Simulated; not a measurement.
# Se4K2Nb2, r2SCAN: a self-consistent calculation at fixed positions

Program: an electronic-structure code (development build), plane waves with its own PAW datasets. The cell is disordered. It was generated, and needn't be a real material.

## Input

Lengths are in Å, energies in eV and positions fractional. Keys for the starting density, mixing and convergence are left out.

```yaml
crystal:
  lattice:
    - [6.739513, -0.090636, -0.783507]
    - [0.704968, 4.603241, 0.883194]
    - [-1.118003, -2.970131, 5.506911]
  atoms:
    - { symbol: Se, position: [0.847134, 0.167555, 0.40828] }
    - { symbol: Se, position: [0.596577, 0.883548, 0.071532] }
    - { symbol: Se, position: [0.240724, 0.888926, 0.320662] }
    - { symbol: Se, position: [0.167415, 0.872584, 0.926814] }
    - { symbol: K, position: [0.350399, 0.284794, 0.785167] }
    - { symbol: K, position: [0.866405, 0.354573, 0.018228] }
    - { symbol: Nb, position: [0.816865, 0.753076, 0.596538] }
    - { symbol: Nb, position: [0.4426, 0.371551, 0.339398] }
kpoints:
  mp_grid: { grid: [3, 4, 3], shift: [0.0, 0.0, 0.0] }
magnetization:
  spin_polarized: false
scf:
  occupations: { method: gaussian, width: 0.0891 }
  lower_state_search: "off"
hamiltonian:
  pseudopotentials: { kind: paw }
  xc: r2scan
basis:
  ecutwfc: 500
```

## Result

- Free energy: -34123.1931 eV per cell, -4265.3991 eV per atom (its zero depends on the PAW datasets)
- Energy extrapolated to zero smearing: -34123.1840 eV per cell
- Valence electrons: 108
- k-points at the start of the run: 19
- Spin: not polarised

Electrons near each atom are the smooth valence density's integral over a sphere (radii in Å: Se 1.40, K 1.40, Nb 1.40). The spheres may overlap, only waves up to 11 Å⁻¹ are summed, and the values aren't ionic charges.

| Atom | Electrons |
|---|---|
| Se 1 | 15.22 |
| Se 2 | 15.11 |
| Se 3 | 15.16 |
| Se 4 | 15.19 |
| K 5 | 7.99 |
| K 6 | 7.96 |
| Nb 7 | 11.13 |
| Nb 8 | 11.18 |

Long-wave Fourier components of the smooth valence density, as its integral over the cell times exp(-iG·r), in electrons:

| h k l | d, Å | Re | Im |
|---|---|---|---|
| 1 0 0 | 6.533 | -0.86 | -1.25 |
| 0 0 1 | 5.838 | 2.10 | -17.0 |
| 1 0 -1 | 5.011 | -6.05 | -17.4 |
| 0 1 0 | 4.491 | 23.9 | 6.34 |
| 0 1 -1 | 4.228 | 10.4 | 19.8 |
| 1 1 -1 | 3.941 | -0.97 | 3.80 |
| 1 0 1 | 3.901 | -4.60 | -0.46 |
| 1 1 0 | 3.755 | 13.4 | -5.03 |
| 1 -1 0 | 3.650 | -4.21 | -7.35 |
| 2 0 0 | 3.267 | -18.5 | 9.65 |
| 1 -1 1 | 3.255 | -3.32 | 11.8 |
| 2 0 -1 | 3.208 | 5.54 | -26.3 |
| 0 1 1 | 3.133 | 2.32 | 3.20 |
| 1 -1 -1 | 2.956 | -18.0 | -12.1 |

This state isn't known to be the ground state.
